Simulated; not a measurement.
# Ag2F8Au2, r2SCAN: a self-consistent calculation at fixed positions

Program: an electronic-structure code (development build), plane waves with its own PAW datasets. The cell is strained, with displaced atoms. It was generated, and needn't be a real material.

## Input

Lengths are in Å, energies in eV and positions fractional. Keys for the starting density, mixing and convergence are left out.

```yaml
crystal:
  lattice:
    - [-0.003909, 5.888692, -0.0051]
    - [5.901487, -0.003909, 0.001473]
    - [2.947414, 2.947155, -5.502127]
  atoms:
    - { symbol: Ag, position: [0.23202, 0.238642, 0.494578] }
    - { symbol: Ag, position: [0.739736, 0.724724, 0.49858] }
    - { symbol: F, position: [0.527317, 0.035844, 0.26048] }
    - { symbol: F, position: [0.065868, 0.222626, 0.21874] }
    - { symbol: F, position: [0.194346, 0.73868, 0.223376] }
    - { symbol: F, position: [0.693028, 0.531719, 0.241354] }
    - { symbol: F, position: [0.942824, 0.788018, 0.772706] }
    - { symbol: F, position: [0.439829, 0.964578, 0.754488] }
    - { symbol: F, position: [0.289741, 0.423753, 0.784854] }
    - { symbol: F, position: [0.781228, 0.279683, 0.785164] }
    - { symbol: Au, position: [0.486462, 0.978799, 0.013262] }
    - { symbol: Au, position: [0.00967, 0.493357, 0.979954] }
kpoints:
  mp_grid: { grid: [4, 4, 3], shift: [0.0, 0.5, 0.0] }
magnetization:
  spin_polarized: false
scf:
  occupations: { method: fermi_dirac }
  lower_state_search: "off"
hamiltonian:
  pseudopotentials: { kind: paw }
  xc: r2scan
basis:
  ecutwfc: 500
```

## Result

- Free energy: -48003.8263 eV per cell, -4000.3189 eV per atom (its zero depends on the PAW datasets)
- Energy extrapolated to zero smearing: -48003.8262 eV per cell
- Valence electrons: 132
- k-points at the start of the run: 24
- Spin: not polarised

Electrons near each atom are the smooth valence density's integral over a sphere (radii in Å: Ag 1.40, F 0.96, Au 1.40). The spheres may overlap, only waves up to 11 Å⁻¹ are summed, and the values aren't ionic charges.

| Atom | Electrons |
|---|---|
| Ag 1 | 17.70 |
| Ag 2 | 17.69 |
| F 3 | 6.69 |
| F 4 | 6.73 |
| F 5 | 6.82 |
| F 6 | 6.66 |
| F 7 | 6.73 |
| F 8 | 6.69 |
| F 9 | 6.79 |
| F 10 | 6.70 |
| Au 11 | 18.38 |
| Au 12 | 18.43 |

Long-wave Fourier components of the smooth valence density, as the integral over the cell of the density times exp(-iG·r), in electrons:

| h k l | d, Å | Re | Im |
|---|---|---|---|
| 0 0 1 | 5.500 | 5.00 | -0.19 |
| 0 1 0 | 5.202 | -0.01 | -0.49 |
| 0 1 1 | 5.199 | 0.86 | -2.30 |
| 1 0 1 | 5.195 | -0.09 | 0.19 |
| 1 0 0 | 5.188 | -0.01 | -3.68 |
| 1 -1 0 | 4.171 | -8.47 | -2.21 |
| 1 1 1 | 4.166 | -10.4 | 2.66 |
| 1 -1 1 | 3.326 | -52.4 | 2.76 |
| 1 1 2 | 3.322 | -53.5 | -9.77 |
| 1 -1 -1 | 3.321 | -50.8 | 3.72 |
| 1 1 0 | 3.319 | -53.0 | -8.77 |
| 0 1 -1 | 3.115 | -1.47 | 2.34 |
| 1 0 2 | 3.115 | -0.23 | 2.37 |
| 0 1 2 | 3.114 | 0.14 | -3.89 |

This state isn't known to be the ground state.
